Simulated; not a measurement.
# Mn2S6P2, a composed functional: a self-consistent calculation at fixed positions

Program: an electronic-structure code (development build), plane waves with its own PAW datasets. The cell is a known structure type with other elements put in, at an estimated volume. It was generated, and needn't be a real material.

## Input

Lengths are in Å, energies in eV and positions fractional. Keys for the starting density, mixing and convergence are left out.

```yaml
crystal:
  lattice:
    - [6.053276, 0.0, 0.0]
    - [3.026638, -5.246853, 0.0]
    - [2.023897, 0.0, -6.554341]
  atoms:
    - { symbol: Mn, position: [0.333, 0.334, 0.0] }
    - { symbol: Mn, position: [0.667, 0.666, 0.0] }
    - { symbol: S, position: [0.751, 0.0, 0.753] }
    - { symbol: S, position: [0.249, 0.0, 0.247] }
    - { symbol: P, position: [0.057, 0.0, 0.829] }
    - { symbol: P, position: [0.943, 0.0, 0.171] }
    - { symbol: S, position: [0.414, 0.668, 0.752] }
    - { symbol: S, position: [0.918, 0.668, 0.248] }
    - { symbol: S, position: [0.586, 0.332, 0.248] }
    - { symbol: S, position: [0.082, 0.332, 0.752] }
kpoints:
  mp_grid: { grid: [4, 4, 3], shift: [0.0, 0.5, 0.0] }
magnetization:
  spin_polarized: false
scf:
  occupations: { method: gaussian, width: 0.0942 }
  lower_state_search: "off"
hamiltonian:
  pseudopotentials: { kind: paw }
  xc:
    exchange: { pbe: { weight: 1.0, kappa: 0.535, mu: 0.2506 } }
    correlation: { pbe: { weight: 1.0, beta: 0.0725 } }
basis:
  ecutwfc: 420
```

## Result

- Free energy: -14741.8964 eV per cell, -1474.1896 eV per atom (its zero depends on the PAW datasets)
- Energy extrapolated to zero smearing: -14741.8461 eV per cell
- Valence electrons: 76
- k-points at the start of the run: 16
- Spin: not polarised

Electrons near each atom are the smooth valence density's integral over a sphere (radii in Å: Mn 1.40, S 1.32, P 1.39). The spheres may overlap, only waves up to 11 Å⁻¹ are summed, and the values aren't ionic charges.

| Atom | Electrons |
|---|---|
| Mn 1 | 14.13 |
| Mn 2 | 14.13 |
| S 3 | 5.36 |
| S 4 | 5.36 |
| P 5 | 5.32 |
| P 6 | 5.32 |
| S 7 | 5.35 |
| S 8 | 5.35 |
| S 9 | 5.35 |
| S 10 | 5.35 |

Long-wave Fourier components of the smooth valence density, as its integral over the cell times exp(-iG·r), in electrons:

| h k l | d, Å | Re | Im |
|---|---|---|---|
| 0 0 1 | 6.554 | 31.5 | 0.00 |
| 0 1 0 | 5.247 | -6.20 | 0.00 |
| 1 0 0 | 5.065 | -6.48 | 0.00 |
| 1 1 0 | 5.065 | -6.48 | 0.00 |
| 1 0 1 | 4.628 | -7.80 | 0.00 |
| 1 1 1 | 4.628 | -7.80 | 0.00 |
| 0 1 1 | 4.096 | -9.45 | 0.00 |
| 0 1 -1 | 4.096 | -9.45 | 0.00 |
| 1 0 -1 | 3.585 | -10.7 | 0.00 |
| 1 1 -1 | 3.585 | -10.7 | 0.00 |
| 0 0 2 | 3.277 | 2.24 | 0.00 |
| 1 0 2 | 3.147 | -11.5 | 0.00 |
| 1 1 2 | 3.147 | -11.5 | 0.00 |
| 1 -1 0 | 2.993 | 23.8 | 0.00 |

This state isn't known to be the ground state.
